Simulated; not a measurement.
# RbYbO2, r2SCAN: a self-consistent calculation at fixed positions

Program: an electronic-structure code (development build), plane waves with its own PAW datasets. The cell is a known structure type with other elements put in, at an estimated volume. It was generated, and needn't be a real material.

## Input

Lengths are in Å, energies in eV and positions fractional. Keys for the starting density, mixing and convergence are left out.

```yaml
crystal:
  lattice:
    - [3.408149, 0.0, 0.0]
    - [-1.704075, 2.951548, 0.0]
    - [0.0, -1.967695, 6.39863]
  atoms:
    - { symbol: Rb, position: [0.0, 0.0, 0.0] }
    - { symbol: Yb, position: [0.5, 0.0, 0.5] }
    - { symbol: O, position: [0.223, 0.446, 0.669] }
    - { symbol: O, position: [0.777, 0.554, 0.331] }
kpoints:
  mp_grid: { grid: [6, 6, 3], shift: [0.0, 0.0, 0.5] }
magnetization:
  spin_polarized: false
scf:
  occupations: { method: fermi_dirac }
  lower_state_search: standard
hamiltonian:
  pseudopotentials: { kind: paw }
  xc: r2scan
basis:
  ecutwfc: 500
```

## Result

- Free energy: -18226.1526 eV per cell, -4556.5382 eV per atom (its zero depends on the PAW datasets)
- Energy extrapolated to zero smearing: -18226.0485 eV per cell
- Valence electrons: 45
- k-points at the start of the run: 34
- Spin: not polarised

Electrons near each atom are the smooth valence density's integral over a sphere (radii in Å: Rb 1.40, Yb 1.40, O 0.95). The spheres may overlap, only waves up to 11 Å⁻¹ are summed, and the values aren't ionic charges.

| Atom | Electrons |
|---|---|
| Rb 1 | 7.54 |
| Yb 2 | 22.25 |
| O 3 | 5.72 |
| O 4 | 5.72 |

Long-wave Fourier components of the smooth valence density, as the integral over the cell of the density times exp(-iG·r), in electrons:

| h k l | d, Å | Re | Im |
|---|---|---|---|
| 0 0 1 | 6.399 | -20.0 | 0.00 |
| 0 0 2 | 3.199 | 16.4 | 0.00 |
| 1 0 0 | 2.917 | -10.5 | 0.00 |
| 1 -1 0 | 2.917 | -10.5 | 0.00 |
| 0 1 -1 | 2.917 | -10.5 | 0.00 |
| 1 0 -1 | 2.821 | 11.3 | 0.00 |
| 0 1 0 | 2.821 | 11.3 | 0.00 |
| 1 -1 1 | 2.821 | 11.3 | 0.00 |
| 1 0 1 | 2.514 | 24.0 | 0.00 |
| 0 1 -2 | 2.514 | 24.0 | 0.00 |
| 1 -1 -1 | 2.514 | 24.0 | 0.00 |
| 1 0 -2 | 2.340 | -5.47 | 0.00 |
| 1 -1 2 | 2.340 | -5.47 | 0.00 |
| 0 1 1 | 2.340 | -5.47 | 0.00 |

This state isn't known to be the ground state.
